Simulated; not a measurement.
# Ir4Er4Si4, PBE: a self-consistent calculation at fixed positions

Program: an electronic-structure code (development build), plane waves with its own PAW datasets. The cell is a slab in vacuum. It was generated, and needn't be a real material.

## Input

Lengths are in Å, energies in eV and positions fractional. Keys for the starting density, mixing and convergence are left out.

```yaml
crystal:
  lattice:
    - [6.720278, 0.0, 0.0]
    - [-0.237668, -7.434678, 0.0]
    - [0.0, 0.0, 11.220972]
  atoms:
    - { symbol: Ir, position: [0.308476, 0.466232, 0.293649] }
    - { symbol: Ir, position: [0.142673, 0.93379, 0.103743] }
    - { symbol: Ir, position: [0.835245, 0.119421, 0.288649] }
    - { symbol: Ir, position: [0.655238, 0.580397, 0.091643] }
    - { symbol: Er, position: [0.967936, 0.734202, 0.269834] }
    - { symbol: Er, position: [0.499341, 0.226796, 0.08076] }
    - { symbol: Er, position: [0.45958, 0.856261, 0.272899] }
    - { symbol: Er, position: [0.985832, 0.305511, 0.089998] }
    - { symbol: Si, position: [0.187708, 0.14455, 0.285721] }
    - { symbol: Si, position: [0.323419, 0.601679, 0.09094] }
    - { symbol: Si, position: [0.697225, 0.411945, 0.273289] }
    - { symbol: Si, position: [0.782722, 0.889181, 0.081121] }
kpoints:
  mp_grid: { grid: [3, 3, 1], shift: [0.0, 0.0, 0.0] }
magnetization:
  spin_polarized: false
scf:
  occupations: { method: fermi_dirac }
  lower_state_search: "off"
hamiltonian:
  pseudopotentials: { kind: paw }
  xc: pbe
basis:
  ecutwfc: 420
```

## Result

- Free energy: -98628.8891 eV per cell, -8219.0741 eV per atom (its zero depends on the PAW datasets)
- Energy extrapolated to zero smearing: -98627.7399 eV per cell
- Valence electrons: 172
- k-points at the start of the run: 5
- Spin: not polarised

Electrons near each atom are the smooth valence density's integral over a sphere (radii in Å: Ir 1.40, Er 1.40, Si 1.40). The spheres may overlap, only waves up to 11 Å⁻¹ are summed, and the values aren't ionic charges.

| Atom | Electrons |
|---|---|
| Ir 1 | 15.86 |
| Ir 2 | 15.99 |
| Ir 3 | 15.97 |
| Ir 4 | 16.19 |
| Er 5 | 20.15 |
| Er 6 | 20.05 |
| Er 7 | 20.06 |
| Er 8 | 20.09 |
| Si 9 | 3.48 |
| Si 10 | 3.55 |
| Si 11 | 3.47 |
| Si 12 | 3.37 |

Long-wave Fourier components of the smooth valence density, as its integral over the cell times exp(-iG·r), in electrons:

| h k l | d, Å | Re | Im |
|---|---|---|---|
| 0 0 1 | 11.221 | 54.0 | -125 |
| 0 1 0 | 7.435 | 2.38 | -3.28 |
| 1 0 0 | 6.717 | 2.92 | 0.61 |
| 0 1 1 | 6.198 | 4.31 | -23.1 |
| 0 1 -1 | 6.198 | -11.2 | -13.8 |
| 1 0 1 | 5.763 | -2.30 | -0.40 |
| 1 0 -1 | 5.763 | 0.29 | 8.05 |
| 0 0 2 | 5.611 | -36.9 | -39.5 |
| 1 -1 0 | 5.065 | 1.00 | -2.34 |
| 1 1 0 | 4.907 | 10.7 | -1.93 |
| 1 -1 1 | 4.617 | 10.1 | -16.8 |
| 1 -1 -1 | 4.617 | 1.00 | -21.5 |
| 1 1 1 | 4.496 | 6.64 | -23.5 |
| 1 1 -1 | 4.496 | -0.53 | -8.67 |

This state isn't known to be the ground state.
